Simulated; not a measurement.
# Yb8As8, r2SCAN: a self-consistent calculation at fixed positions

Program: an electronic-structure code (development build), plane waves with its own PAW datasets. The cell is a slab in vacuum. It was generated, and needn't be a real material.

## Input

Lengths are in Å, energies in eV and positions fractional. Keys for the starting density, mixing and convergence are left out.

```yaml
crystal:
  lattice:
    - [4.036616, 0.0, 0.0]
    - [1.993732, -3.526428, 0.0]
    - [0.0, 0.0, 38.524355]
  atoms:
    - { symbol: Yb, position: [0.546346, 0.634418, 0.01814] }
    - { symbol: Yb, position: [0.81714, 0.034015, 0.108365] }
    - { symbol: Yb, position: [0.004793, 0.398499, 0.194309] }
    - { symbol: Yb, position: [0.358361, 0.697723, 0.274657] }
    - { symbol: Yb, position: [0.627698, 0.106175, 0.360631] }
    - { symbol: Yb, position: [0.891205, 0.503441, 0.439467] }
    - { symbol: Yb, position: [0.190562, 0.873642, 0.525964] }
    - { symbol: Yb, position: [0.395644, 0.301927, 0.612915] }
    - { symbol: As, position: [0.169742, 0.264539, 0.068328] }
    - { symbol: As, position: [0.452887, 0.668639, 0.147766] }
    - { symbol: As, position: [0.723411, 0.032008, 0.232138] }
    - { symbol: As, position: [0.93925, 0.429271, 0.315304] }
    - { symbol: As, position: [0.270591, 0.738259, 0.402094] }
    - { symbol: As, position: [0.519793, 0.205347, 0.477164] }
    - { symbol: As, position: [0.809802, 0.537008, 0.573484] }
    - { symbol: As, position: [0.033948, 0.966735, 0.652544] }
kpoints:
  mp_grid: { grid: [5, 5, 1], shift: [0.5, 0.0, 0.0] }
magnetization:
  spin_polarized: false
scf:
  occupations: { method: fermi_dirac }
  lower_state_search: standard
hamiltonian:
  pseudopotentials: { kind: paw }
  xc: r2scan
basis:
  ecutwfc: 500
```

## Result

- Free energy: -149380.0400 eV per cell, -9336.2525 eV per atom (its zero depends on the PAW datasets)
- Energy extrapolated to zero smearing: -149379.5127 eV per cell
- Valence electrons: 312
- k-points at the start of the run: 13
- Spin: not polarised

Electrons near each atom are the smooth valence density's integral over a sphere (radii in Å: Yb 1.40, As 1.40). The spheres may overlap, only waves up to 11 Å⁻¹ are summed, and the values aren't ionic charges.

| Atom | Electrons |
|---|---|
| Yb 1 | 21.94 |
| Yb 2 | 22.16 |
| Yb 3 | 22.12 |
| Yb 4 | 22.10 |
| Yb 5 | 22.04 |
| Yb 6 | 22.22 |
| Yb 7 | 21.95 |
| Yb 8 | 22.16 |
| As 9 | 14.24 |
| As 10 | 14.30 |
| As 11 | 14.37 |
| As 12 | 14.29 |
| As 13 | 14.41 |
| As 14 | 14.27 |
| As 15 | 14.28 |
| As 16 | 13.88 |

Long-wave Fourier components of the smooth valence density, as its integral over the cell times exp(-iG·r), in electrons:

| h k l | d, Å | Re | Im |
|---|---|---|---|
| 0 0 1 | 38.524 | -63.2 | -110 |
| 0 0 2 | 19.262 | 30.2 | -53.5 |
| 0 0 3 | 12.841 | 5.29 | -0.60 |
| 0 0 4 | 9.631 | -18.2 | -18.4 |
| 0 0 5 | 7.705 | 21.3 | -27.8 |
| 0 0 6 | 6.421 | -3.56 | 8.62 |
| 0 0 7 | 5.503 | -1.97 | -11.1 |
| 0 0 8 | 4.816 | 17.9 | -8.67 |
| 0 0 9 | 4.280 | 12.0 | 5.63 |
| 0 0 10 | 3.852 | 9.11 | -20.8 |
| 0 1 0 | 3.526 | -15.1 | -2.21 |
| 1 0 0 | 3.514 | -3.74 | 4.16 |
| 0 1 1 | 3.512 | 4.51 | 17.2 |
| 0 1 -1 | 3.512 | -5.34 | -4.62 |

This state isn't known to be the ground state.
